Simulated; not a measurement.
# Se6Al4, r2SCAN: a self-consistent calculation at fixed positions

Program: an electronic-structure code (development build), plane waves with its own PAW datasets. The cell matches entry 2310488 of the Crystallography Open Database, at 1.036 times its volume per atom.

## Input

Lengths are in Å, energies in eV and positions fractional. Keys for the starting density, mixing and convergence are left out.

```yaml
crystal:
  lattice:
    - [0.0, 6.809731, 0.0]
    - [5.909187, -3.404866, 0.0]
    - [3.825814, 0.0, -6.342136]
  atoms:
    - { symbol: Se, position: [0.75, 0.3334, 0.0] }
    - { symbol: Se, position: [0.5834, 0.3334, 0.5] }
    - { symbol: Se, position: [0.0833, 0.0, 0.0] }
    - { symbol: Se, position: [0.9167, 0.0, 0.5] }
    - { symbol: Se, position: [0.4166, 0.6666, 0.0] }
    - { symbol: Se, position: [0.25, 0.6666, 0.5] }
    - { symbol: Al, position: [0.4583, 0.0832, 0.875] }
    - { symbol: Al, position: [0.6249, 0.0832, 0.375] }
    - { symbol: Al, position: [0.125, 0.4166, 0.875] }
    - { symbol: Al, position: [0.2916, 0.4166, 0.375] }
kpoints:
  mp_grid: { grid: [3, 4, 3], shift: [0.0, 0.0, 0.0] }
magnetization:
  spin_polarized: false
scf:
  occupations: { method: fermi_dirac }
  lower_state_search: "off"
hamiltonian:
  pseudopotentials: { kind: paw }
  xc: r2scan
basis:
  ecutwfc: 500
```

## Result

- Free energy: -35040.0470 eV per cell, -3504.0047 eV per atom (its zero depends on the PAW datasets)
- Energy extrapolated to zero smearing: -35040.0470 eV per cell
- Valence electrons: 108
- k-points at the start of the run: 19
- Spin: not polarised

Electrons near each atom are the smooth valence density's integral over a sphere (radii in Å: Se 1.40, Al 1.40). The spheres may overlap, only waves up to 11 Å⁻¹ are summed, and the values aren't ionic charges.

| Atom | Electrons |
|---|---|
| Se 1 | 15.22 |
| Se 2 | 15.22 |
| Se 3 | 15.07 |
| Se 4 | 15.07 |
| Se 5 | 15.22 |
| Se 6 | 15.22 |
| Al 7 | 2.22 |
| Al 8 | 2.22 |
| Al 9 | 2.21 |
| Al 10 | 2.21 |

Long-wave Fourier components of the smooth valence density, as its integral over the cell times exp(-iG·r), in electrons:

| h k l | d, Å | Re | Im |
|---|---|---|---|
| 1 0 0 | 5.650 | -1.79 | -2.12 |
| 1 -1 0 | 5.650 | -1.79 | 2.12 |
| 0 1 0 | 5.060 | 0.30 | -3.05 |
| 1 0 1 | 4.994 | 1.45 | -0.21 |
| 1 -1 -1 | 4.994 | -1.45 | -0.21 |
| 1 0 -1 | 3.719 | -0.05 | -0.84 |
| 1 -1 1 | 3.719 | 0.05 | -0.84 |
| 0 1 2 | 3.673 | 1.60 | -0.02 |
| 1 1 1 | 3.410 | -0.02 | -36.9 |
| 1 -2 -1 | 3.410 | 0.02 | -36.9 |
| 2 -1 0 | 3.405 | 36.8 | 0.00 |
| 1 0 2 | 3.185 | 0.44 | -0.56 |
| 1 -1 -2 | 3.185 | 0.44 | 0.56 |
| 0 0 2 | 3.171 | 68.0 | 2.26 |

This state isn't known to be the ground state.
